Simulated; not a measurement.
# H2Al2Sr, r2SCAN: a self-consistent calculation at fixed positions

Program: an electronic-structure code (development build), plane waves with its own PAW datasets. The cell is disordered. It was generated, and needn't be a real material.

## Input

Lengths are in Å, energies in eV and positions fractional. Keys for the starting density, mixing and convergence are left out.

```yaml
crystal:
  lattice:
    - [4.02253, -0.65136, 0.273551]
    - [-0.136466, 5.383929, -0.375935]
    - [-0.358063, 0.178381, 3.99823]
  atoms:
    - { symbol: H, position: [0.580362, 0.633254, 0.990252] }
    - { symbol: H, position: [0.2409, 0.147949, 0.344143] }
    - { symbol: Al, position: [0.621742, 0.622438, 0.491316] }
    - { symbol: Al, position: [0.097308, 0.669955, 0.051246] }
    - { symbol: Sr, position: [0.706099, 0.112332, 0.949628] }
kpoints:
  mp_grid: { grid: [5, 4, 5], shift: [0.0, 0.5, 0.5] }
magnetization:
  spin_polarized: false
scf:
  occupations: { method: fermi_dirac }
  lower_state_search: "off"
hamiltonian:
  pseudopotentials: { kind: paw }
  xc: r2scan
basis:
  ecutwfc: 500
```

## Result

- Free energy: -4666.2922 eV per cell, -933.2584 eV per atom (its zero depends on the PAW datasets)
- Energy extrapolated to zero smearing: -4666.2603 eV per cell
- Valence electrons: 18
- k-points at the start of the run: 50
- Spin: not polarised

Electrons near each atom are the smooth valence density's integral over a sphere (radii in Å: H 0.66, Al 1.40, Sr 1.40). The spheres may overlap, only waves up to 11 Å⁻¹ are summed, and the values aren't ionic charges.

| Atom | Electrons |
|---|---|
| H 1 | 0.64 |
| H 2 | 0.57 |
| Al 3 | 2.00 |
| Al 4 | 1.99 |
| Sr 5 | 8.08 |

Long-wave Fourier components of the smooth valence density, as its integral over the cell times exp(-iG·r), in electrons:

| h k l | d, Å | Re | Im |
|---|---|---|---|
| 0 1 0 | 5.300 | 3.46 | -2.01 |
| 0 0 1 | 4.015 | 6.03 | 0.74 |
| 1 0 0 | 4.009 | -2.14 | 5.57 |
| 1 -1 0 | 3.535 | -3.12 | 2.38 |
| 0 1 -1 | 3.245 | 2.50 | -3.07 |
| 0 1 1 | 3.157 | 3.59 | -1.22 |
| 1 1 0 | 2.940 | 1.44 | 2.89 |
| 1 0 -1 | 2.885 | 0.81 | 4.85 |
| 1 0 1 | 2.791 | -3.16 | 3.74 |
| 1 -1 -1 | 2.667 | -2.20 | 3.80 |
| 0 2 0 | 2.650 | 0.22 | -5.39 |
| 1 -1 1 | 2.640 | -4.18 | 0.96 |
| 1 -2 0 | 2.433 | -3.03 | -0.70 |
| 1 1 -1 | 2.419 | 3.11 | 1.86 |

This state isn't known to be the ground state.
